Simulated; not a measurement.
# Al2N2, a composed functional: a self-consistent calculation at fixed positions

Program: an electronic-structure code (development build), plane waves with its own PAW datasets. The cell is strained, with displaced atoms. It was generated, and needn't be a real material.

## Input

Lengths are in Å, energies in eV and positions fractional. Keys for the starting density, mixing and convergence are left out.

```yaml
crystal:
  lattice:
    - [3.178674, 0.009455, -0.000649]
    - [-1.581149, 2.785238, 0.028796]
    - [-0.001038, 0.052606, 5.079359]
  atoms:
    - { symbol: Al, position: [0.25091, 0.630478, 0.002491] }
    - { symbol: Al, position: [0.743734, 0.361993, 0.491408] }
    - { symbol: "N", position: [0.372095, 0.738886, 0.400203] }
    - { symbol: "N", position: [0.713538, 0.379953, 0.86523] }
kpoints:
  mp_grid: { grid: [4, 4, 2], shift: [0, 0, 0] }
magnetization:
  spin_polarized: false
scf:
  occupations: { method: fermi_dirac }
hamiltonian:
  pseudopotentials: { kind: paw }
  xc: { exchange: pbe, correlation: pbe, exx: { coeff: 0.146 } }
basis:
  ecutwfc: 420
```

## Result

The hybrid ran on the mesh above. Its free energy and density were then corrected to a 6×6×4 mesh, by adding the change that a PBE run showed between the two meshes.

- Free energy: -1847.6279 eV per cell, -461.9070 eV per atom (its zero depends on the PAW datasets)
- Valence electrons: 16
- k-points at the start of the run: 20
- Spin: not polarised

Electrons near each atom are the smooth valence density's integral over a sphere (radii in Å: Al 1.40, N 1.02). The spheres may overlap, only waves up to 11 Å⁻¹ are summed, and the values aren't ionic charges.

| Atom | Electrons |
|---|---|
| Al 1 | 3.19 |
| Al 2 | 3.42 |
| N 3 | 5.11 |
| N 4 | 5.13 |

Long-wave Fourier components of the smooth valence density, as its integral over the cell times exp(-iG·r), in electrons:

| h k l | d, Å | Re | Im |
|---|---|---|---|
| 0 0 1 | 5.079 | -0.66 | 0.67 |
| 0 1 0 | 2.789 | -3.16 | 1.07 |
| 1 0 0 | 2.769 | -3.06 | 0.90 |
| 1 -1 0 | 2.755 | -4.42 | -0.45 |
| 0 0 2 | 2.539 | 0.93 | 5.99 |
| 0 1 1 | 2.466 | 1.97 | -5.02 |
| 1 0 1 | 2.441 | -2.13 | 4.13 |
| 1 -1 -1 | 2.432 | -2.53 | -3.28 |
| 0 1 -1 | 2.424 | -4.42 | -1.99 |
| 1 0 -1 | 2.421 | 4.55 | 2.65 |
| 1 -1 1 | 2.411 | 3.70 | -3.14 |
| 0 1 2 | 1.897 | -0.30 | -0.72 |
| 1 0 2 | 1.881 | -0.83 | -2.12 |
| 1 -1 -2 | 1.877 | -0.46 | 2.70 |

This state isn't known to be the ground state.
